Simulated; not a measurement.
# RhMn3C, r2SCAN +U with spin-orbit coupling: a self-consistent calculation at fixed positions

Program: an electronic-structure code (development build), plane waves with its own PAW datasets. The cell is a known structure type with other elements put in, at an estimated volume. It was generated, and needn't be a real material.

## Input

Lengths are in Å, energies in eV and positions fractional. Keys for the starting density, mixing and convergence are left out.

```yaml
crystal:
  lattice:
    - [3.94164, 0.0, 0.0]
    - [0.0, 3.94164, 0.0]
    - [0.0, 0.0, 3.94164]
  atoms:
    - { symbol: Rh, position: [0.0, 0.0, 0.0], spin: 1, spin_axis: [0.0, 0.0, 1.0] }
    - { symbol: Mn, position: [0.0, 0.5, 0.5], spin: -4.5, spin_axis: [0.0, 0.0, 1.0] }
    - { symbol: Mn, position: [0.5, 0.0, 0.5], spin: 4.5, spin_axis: [0.0, 0.0, 1.0] }
    - { symbol: Mn, position: [0.5, 0.5, 0.0], spin: -4.5, spin_axis: [0.0, 0.0, 1.0] }
    - { symbol: C, position: [0.5, 0.5, 0.5] }
kpoints:
  mp_grid: { grid: [5, 5, 5], shift: [0.5, 0.5, 0.5] }
magnetization:
  noncollinear: true
  spin_orbit: true
scf:
  occupations: { method: methfessel_paxton, width: 0.2315 }
hamiltonian:
  pseudopotentials: { kind: paw_fr }
  xc: r2scan
  hubbard:
    projectors: all-electron-ortho-atomic
    sites:
      - { species: Mn, l: d, u: 2.83, j: 0.46 }
      - { species: Rh, l: d, u: 2.07, j: 0.58 }
basis:
  ecutwfc: 500
```

## Result

- Free energy: -18365.1423 eV per cell, -3673.0285 eV per atom (its zero depends on the PAW datasets)
- Energy extrapolated to zero smearing: -18365.1440 eV per cell
- Valence electrons: 66
- k-points at the start of the run: 27
- Spin: spinor wavefunctions
- Total spin moment of the cell: about (0.0, 0.0, -4.1) μB

Electrons near each atom are the smooth valence density's integral over a sphere (radii in Å: Rh 1.40, Mn 1.40, C 1.06). The spheres may overlap, only waves up to 11 Å⁻¹ are summed, and the values aren't ionic charges. The spin moments are the program's own, under a smooth weight round each atom that overlaps its neighbours', so an atom can show some of a neighbour's spin and they needn't add up to the total.

| Atom | Electrons | Spin moment (x, y, z), μB |
|---|---|---|
| Rh 1 | 16.37 | 0.00, 0.00, -0.21 |
| Mn 2 | 14.77 | 0.00, 0.00, -3.61 |
| Mn 3 | 14.78 | 0.00, 0.00, 3.53 |
| Mn 4 | 14.77 | 0.00, 0.00, -3.61 |
| C 5 | 4.31 | 0.00, 0.00, -0.19 |

Eigenvalues of the Hubbard occupation matrices (spin and orbital together):

- Rh 1 4d: 0.76 0.81 0.87 0.88 0.89 0.89 0.90 0.90 0.92 0.94
- Mn 2 3d: 0.08 0.09 0.09 0.10 0.35 0.81 0.97 0.97 0.98 0.99
- Mn 3 3d: 0.07 0.07 0.10 0.10 0.41 0.80 0.96 0.97 0.97 0.99
- Mn 4 3d: 0.08 0.09 0.09 0.10 0.35 0.81 0.97 0.97 0.98 0.99

Long-wave Fourier components of the smooth valence density, as its integral over the cell times exp(-iG·r), in electrons:

| h k l | d, Å | Re | Im |
|---|---|---|---|
| 0 0 1 | 3.942 | -1.94 | 0.00 |
| 0 1 0 | 3.942 | -1.92 | 0.00 |
| 1 0 0 | 3.942 | -1.94 | 0.00 |
| 0 1 1 | 2.787 | 2.52 | 0.00 |
| 0 1 -1 | 2.787 | 2.52 | 0.00 |
| 1 0 1 | 2.787 | 2.51 | 0.00 |
| 1 0 -1 | 2.787 | 2.51 | 0.00 |
| 1 1 0 | 2.787 | 2.52 | 0.00 |
| 1 -1 0 | 2.787 | 2.52 | 0.00 |
| 1 1 1 | 2.276 | 31.7 | 0.00 |
| 1 1 -1 | 2.276 | 31.7 | 0.00 |
| 1 -1 1 | 2.276 | 31.7 | 0.00 |
| 1 -1 -1 | 2.276 | 31.7 | 0.00 |
| 0 0 2 | 1.971 | 30.0 | 0.00 |

This state isn't known to be the ground state.
